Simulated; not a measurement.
# Si2Pd2Ce, r2SCAN: a self-consistent calculation at fixed positions

Program: an electronic-structure code (development build), plane waves with its own PAW datasets. The cell is a known structure type with other elements put in, at an estimated volume. It was generated, and needn't be a real material.

## Input

Lengths are in Å, energies in eV and positions fractional. Keys for the starting density, mixing and convergence are left out.

```yaml
crystal:
  lattice:
    - [0.0, 4.163581, 0.0]
    - [4.163581, 0.0, 0.0]
    - [2.081791, 2.081791, -4.94264]
  atoms:
    - { symbol: Si, position: [0.371, 0.371, 0.258] }
    - { symbol: Si, position: [0.629, 0.629, 0.742] }
    - { symbol: Pd, position: [0.75, 0.25, 0.5] }
    - { symbol: Pd, position: [0.25, 0.75, 0.5] }
    - { symbol: Ce, position: [0.0, 0.0, 0.0] }
kpoints:
  mp_grid: { grid: [5, 5, 4], shift: [0.5, 0.5, 0.5] }
magnetization:
  spin_polarized: false
scf:
  occupations: { method: fermi_dirac }
  lower_state_search: "off"
hamiltonian:
  pseudopotentials: { kind: paw }
  xc: r2scan
basis:
  ecutwfc: 500
```

## Result

- Free energy: -21843.7794 eV per cell, -4368.7559 eV per atom (its zero depends on the PAW datasets)
- Energy extrapolated to zero smearing: -21843.6834 eV per cell
- Valence electrons: 56
- k-points at the start of the run: 30
- Spin: not polarised

Electrons near each atom are the smooth valence density's integral over a sphere (radii in Å: Si 1.40, Pd 1.40, Ce 1.40). The spheres may overlap, only waves up to 11 Å⁻¹ are summed, and the values aren't ionic charges.

| Atom | Electrons |
|---|---|
| Si 1 | 3.76 |
| Si 2 | 3.76 |
| Pd 3 | 17.71 |
| Pd 4 | 17.71 |
| Ce 5 | 9.28 |

Long-wave Fourier components of the smooth valence density, as its integral over the cell times exp(-iG·r), in electrons:

| h k l | d, Å | Re | Im |
|---|---|---|---|
| 0 0 1 | 4.943 | -22.5 | 0.00 |
| 0 1 0 | 3.837 | 3.83 | 0.00 |
| 0 1 1 | 3.837 | 3.83 | 0.00 |
| 1 0 0 | 3.837 | 3.83 | 0.00 |
| 1 0 1 | 3.837 | 3.83 | 0.00 |
| 1 1 1 | 2.944 | -16.7 | 0.00 |
| 1 -1 0 | 2.944 | -16.7 | 0.00 |
| 0 1 2 | 2.584 | 4.26 | 0.00 |
| 0 1 -1 | 2.584 | 4.26 | 0.00 |
| 1 0 2 | 2.584 | 4.26 | 0.00 |
| 1 0 -1 | 2.584 | 4.26 | 0.00 |
| 1 1 2 | 2.529 | 23.0 | 0.00 |
| 1 1 0 | 2.529 | 23.0 | 0.00 |
| 1 -1 1 | 2.529 | 23.0 | 0.00 |

This state isn't known to be the ground state.
